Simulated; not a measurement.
# N2Ti2I2, PBE: a self-consistent calculation at fixed positions

Program: an electronic-structure code (development build), plane waves with its own PAW datasets. The cell is strained, with displaced atoms. It was generated, and needn't be a real material.

## Input

Lengths are in Å, energies in eV and positions fractional. Keys for the starting density, mixing and convergence are left out.

```yaml
crystal:
  lattice:
    - [4.012279, -0.021764, -0.009622]
    - [-0.019411, 3.56309, 0.017169]
    - [-0.021864, 0.04374, 9.031449]
  atoms:
    - { symbol: "N", position: [0.946746, 0.038574, 0.990069] }
    - { symbol: "N", position: [0.484308, 0.479018, 0.018304] }
    - { symbol: Ti, position: [0.029289, 0.583573, 0.070986] }
    - { symbol: Ti, position: [0.458807, 0.970503, 0.907075] }
    - { symbol: I, position: [0.942135, 0.049331, 0.308657] }
    - { symbol: I, position: [0.475222, 0.513004, 0.695462] }
kpoints:
  mp_grid: { grid: [5, 5, 2], shift: [0.0, 0.5, 0.0] }
magnetization:
  spin_polarized: false
scf:
  occupations: { method: fermi_dirac }
  lower_state_search: "off"
hamiltonian:
  pseudopotentials: { kind: paw }
  xc: pbe
basis:
  ecutwfc: 420
```

## Result

- Free energy: -20798.2576 eV per cell, -3466.3763 eV per atom (its zero depends on the PAW datasets)
- Energy extrapolated to zero smearing: -20798.2535 eV per cell
- Valence electrons: 68
- k-points at the start of the run: 26
- Spin: not polarised

Electrons near each atom are the smooth valence density's integral over a sphere (radii in Å: N 1.02, Ti 1.40, I 1.40). The spheres may overlap, only waves up to 11 Å⁻¹ are summed, and the values aren't ionic charges.

| Atom | Electrons |
|---|---|
| N 1 | 4.99 |
| N 2 | 4.93 |
| Ti 3 | 11.76 |
| Ti 4 | 11.40 |
| I 5 | 15.15 |
| I 6 | 15.23 |

Long-wave Fourier components of the smooth valence density, as its integral over the cell times exp(-iG·r), in electrons:

| h k l | d, Å | Re | Im |
|---|---|---|---|
| 0 0 1 | 9.031 | 17.9 | 1.16 |
| 0 0 2 | 4.516 | -2.16 | 1.45 |
| 1 0 0 | 4.012 | -0.72 | -0.42 |
| 1 0 -1 | 3.673 | -5.58 | 25.4 |
| 1 0 1 | 3.660 | 6.43 | -31.6 |
| 0 1 0 | 3.563 | 0.37 | 1.62 |
| 0 1 1 | 3.325 | -2.97 | -8.08 |
| 0 1 -1 | 3.303 | 3.24 | 16.6 |
| 0 0 3 | 3.010 | 24.8 | -1.15 |
| 1 0 -2 | 3.006 | 5.35 | -4.10 |
| 1 0 2 | 2.992 | -0.51 | -0.49 |
| 0 1 2 | 2.810 | 3.49 | 27.2 |
| 0 1 -2 | 2.784 | -4.34 | -20.8 |
| 1 -1 0 | 2.679 | 9.01 | 6.76 |

This state isn't known to be the ground state.
